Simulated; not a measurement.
# ZnI2, PBE: a self-consistent calculation at fixed positions

Program: an electronic-structure code (development build), plane waves with its own PAW datasets. The cell matches entry 9009122 of the Crystallography Open Database, at 0.987 times its volume per atom.

## Input

Lengths are in Å, energies in eV and positions fractional. Keys for the starting density, mixing and convergence are left out.

```yaml
crystal:
  lattice:
    - [4.231554, 0.0, 0.0]
    - [-2.115777, 3.664635, 0.0]
    - [0.0, 0.0, 6.511615]
  atoms:
    - { symbol: Zn, position: [0.0, 0.0, 0.0] }
    - { symbol: I, position: [0.33333, 0.66667, 0.25] }
    - { symbol: I, position: [0.66667, 0.33333, 0.75] }
kpoints:
  mp_grid: { grid: [5, 5, 3], shift: [0.0, 0.0, 0.0] }
magnetization:
  spin_polarized: false
scf:
  occupations: { method: fermi_dirac }
  lower_state_search: "off"
hamiltonian:
  pseudopotentials: { kind: paw }
  xc: pbe
basis:
  ecutwfc: 420
```

## Result

- Free energy: -18346.1715 eV per cell, -6115.3905 eV per atom (its zero depends on the PAW datasets)
- Energy extrapolated to zero smearing: -18346.1714 eV per cell
- Valence electrons: 46
- k-points at the start of the run: 12
- Spin: not polarised

Electrons near each atom are the smooth valence density's integral over a sphere (radii in Å: Zn 1.40, I 1.40). The spheres may overlap, only waves up to 11 Å⁻¹ are summed, and the values aren't ionic charges.

| Atom | Electrons |
|---|---|
| Zn 1 | 10.87 |
| I 2 | 15.04 |
| I 3 | 15.04 |

Long-wave Fourier components of the smooth valence density, as the integral over the cell of the density times exp(-iG·r), in electrons:

| h k l | d, Å | Re | Im |
|---|---|---|---|
| 0 0 1 | 6.512 | 10.9 | 0.00 |
| 0 1 0 | 3.665 | -2.58 | 0.00 |
| 1 0 0 | 3.665 | -2.58 | 0.00 |
| 1 -1 0 | 3.665 | -2.58 | 0.00 |
| 0 0 2 | 3.256 | -12.9 | 0.00 |
| 1 0 1 | 3.194 | -9.84 | 0.00 |
| 1 0 -1 | 3.194 | 27.0 | 0.00 |
| 1 -1 1 | 3.194 | 27.0 | 0.00 |
| 1 -1 -1 | 3.194 | -9.84 | 0.00 |
| 0 1 1 | 3.194 | 27.0 | 0.00 |
| 0 1 -1 | 3.194 | -9.84 | 0.00 |
| 0 1 2 | 2.434 | 15.6 | 0.00 |
| 0 1 -2 | 2.434 | 15.5 | 0.00 |
| 1 0 2 | 2.434 | 15.5 | 0.00 |

This state isn't known to be the ground state.
